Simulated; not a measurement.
# Rh4Tm2, PBE: a self-consistent calculation at fixed positions

Program: an electronic-structure code (development build), plane waves with its own PAW datasets. The cell is disordered. It was generated, and needn't be a real material.

## Input

Lengths are in Å, energies in eV and positions fractional. Keys for the starting density, mixing and convergence are left out.

```yaml
crystal:
  lattice:
    - [5.110421, -0.778394, 0.155953]
    - [0.791979, 4.539297, 0.815987]
    - [-0.624715, 0.688779, 4.786515]
  atoms:
    - { symbol: Rh, position: [0.904118, 0.66739, 0.596331] }
    - { symbol: Rh, position: [0.634788, 0.246415, 0.623816] }
    - { symbol: Rh, position: [0.684885, 0.75774, 0.990272] }
    - { symbol: Rh, position: [0.247628, 0.594797, 0.998237] }
    - { symbol: Tm, position: [0.385502, 0.810022, 0.452156] }
    - { symbol: Tm, position: [0.894965, 0.194782, 0.178399] }
kpoints:
  mp_grid: { grid: [4, 4, 4], shift: [0.0, 0.5, 0.0] }
magnetization:
  spin_polarized: false
scf:
  occupations: { method: fermi_dirac }
  lower_state_search: "off"
hamiltonian:
  pseudopotentials: { kind: paw }
  xc: pbe
basis:
  ecutwfc: 420
```

## Result

- Free energy: -51433.1315 eV per cell, -8572.1886 eV per atom (its zero depends on the PAW datasets)
- Energy extrapolated to zero smearing: -51432.7230 eV per cell
- Valence electrons: 114
- k-points at the start of the run: 32
- Spin: not polarised

Electrons near each atom are the smooth valence density's integral over a sphere (radii in Å: Rh 1.40, Tm 1.40). The spheres may overlap, only waves up to 11 Å⁻¹ are summed, and the values aren't ionic charges.

| Atom | Electrons |
|---|---|
| Rh 1 | 16.59 |
| Rh 2 | 16.42 |
| Rh 3 | 16.59 |
| Rh 4 | 16.42 |
| Tm 5 | 21.24 |
| Tm 6 | 21.19 |

Long-wave Fourier components of the smooth valence density, as its integral over the cell times exp(-iG·r), in electrons:

| h k l | d, Å | Re | Im |
|---|---|---|---|
| 1 0 0 | 5.125 | -2.44 | 16.8 |
| 0 0 1 | 4.631 | -3.54 | -4.23 |
| 0 1 0 | 4.474 | -3.72 | 19.3 |
| 0 1 1 | 3.823 | -16.9 | -14.2 |
| 1 0 -1 | 3.685 | 16.1 | 11.0 |
| 1 1 0 | 3.482 | 13.6 | -5.99 |
| 1 -1 0 | 3.269 | -23.9 | 19.0 |
| 1 0 1 | 3.231 | 6.57 | -5.93 |
| 1 -1 -1 | 3.147 | -6.56 | 23.9 |
| 1 1 1 | 2.988 | -20.5 | -7.38 |
| 0 1 -1 | 2.831 | 0.13 | 5.11 |
| 1 1 -1 | 2.615 | 16.6 | 19.1 |
| 2 0 0 | 2.562 | -8.04 | 20.4 |
| 2 0 -1 | 2.378 | -33.8 | -10.9 |

This state isn't known to be the ground state.
